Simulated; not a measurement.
# Cu2Cr4Se8, PBEsol: a self-consistent calculation at fixed positions

Program: an electronic-structure code (development build), plane waves with its own PAW datasets. The cell is a known structure type with other elements put in, then strained and with its atoms displaced. It was generated, and needn't be a real material.

## Input

Lengths are in Å, energies in eV and positions fractional. Keys for the starting density, mixing and convergence are left out.

```yaml
crystal:
  lattice:
    - [0.005232, 5.139206, 5.199965]
    - [5.287661, -0.071956, 5.277153]
    - [5.255986, 5.184718, -0.040281]
  atoms:
    - { symbol: Cu, position: [0.005666, 0.99791, 0.99987] }
    - { symbol: Cu, position: [0.23995, 0.244673, 0.245712] }
    - { symbol: Cr, position: [0.620244, 0.618159, 0.632302] }
    - { symbol: Cr, position: [0.133134, 0.632246, 0.622977] }
    - { symbol: Cr, position: [0.614429, 0.638795, 0.127088] }
    - { symbol: Cr, position: [0.640747, 0.11453, 0.624248] }
    - { symbol: Se, position: [0.380544, 0.386196, 0.386696] }
    - { symbol: Se, position: [0.404877, 0.855427, 0.87796] }
    - { symbol: Se, position: [0.384779, 0.368409, 0.840798] }
    - { symbol: Se, position: [0.881045, 0.400733, 0.848722] }
    - { symbol: Se, position: [0.867846, 0.396154, 0.352127] }
    - { symbol: Se, position: [0.870556, 0.871948, 0.866219] }
    - { symbol: Se, position: [0.39066, 0.861671, 0.374734] }
    - { symbol: Se, position: [0.850717, 0.886262, 0.392249] }
kpoints:
  mp_grid: { grid: [3, 3, 3], shift: [0.5, 0.0, 0.0] }
magnetization:
  spin_polarized: false
scf:
  occupations: { method: fermi_dirac }
  lower_state_search: "off"
hamiltonian:
  pseudopotentials: { kind: paw }
  xc: pbesol
basis:
  ecutwfc: 420
```

## Result

- Free energy: -69969.4754 eV per cell, -4997.8197 eV per atom (its zero depends on the PAW datasets)
- Energy extrapolated to zero smearing: -69969.0645 eV per cell
- Valence electrons: 222
- k-points at the start of the run: 14
- Spin: not polarised

Electrons near each atom are the smooth valence density's integral over a sphere (radii in Å: Cu 1.40, Cr 1.40, Se 1.40). The spheres may overlap, only waves up to 11 Å⁻¹ are summed, and the values aren't ionic charges.

| Atom | Electrons |
|---|---|
| Cu 1 | 18.58 |
| Cu 2 | 18.66 |
| Cr 3 | 13.24 |
| Cr 4 | 13.29 |
| Cr 5 | 13.35 |
| Cr 6 | 13.32 |
| Se 7 | 15.01 |
| Se 8 | 15.10 |
| Se 9 | 15.10 |
| Se 10 | 15.01 |
| Se 11 | 15.09 |
| Se 12 | 15.09 |
| Se 13 | 15.10 |
| Se 14 | 15.04 |

Long-wave Fourier components of the smooth valence density, as its integral over the cell times exp(-iG·r), in electrons:

| h k l | d, Å | Re | Im |
|---|---|---|---|
| 0 1 0 | 6.122 | -2.76 | 6.53 |
| 0 0 1 | 6.074 | -4.15 | 4.50 |
| 1 1 1 | 6.011 | -10.2 | -5.69 |
| 1 0 0 | 6.003 | -4.87 | 4.77 |
| 0 1 1 | 5.269 | 1.59 | -0.39 |
| 1 1 0 | 5.258 | -2.85 | -1.85 |
| 1 0 1 | 5.197 | 0.97 | -1.70 |
| 0 1 -1 | 3.738 | 31.8 | 3.35 |
| 1 2 1 | 3.735 | 31.5 | 2.87 |
| 1 -1 0 | 3.709 | 32.1 | 7.25 |
| 1 0 -1 | 3.709 | 32.2 | -0.55 |
| 1 1 2 | 3.691 | 32.4 | 2.28 |
| 2 1 1 | 3.655 | 31.6 | 5.83 |
| 1 2 0 | 3.195 | 29.8 | 32.8 |

This state isn't known to be the ground state.
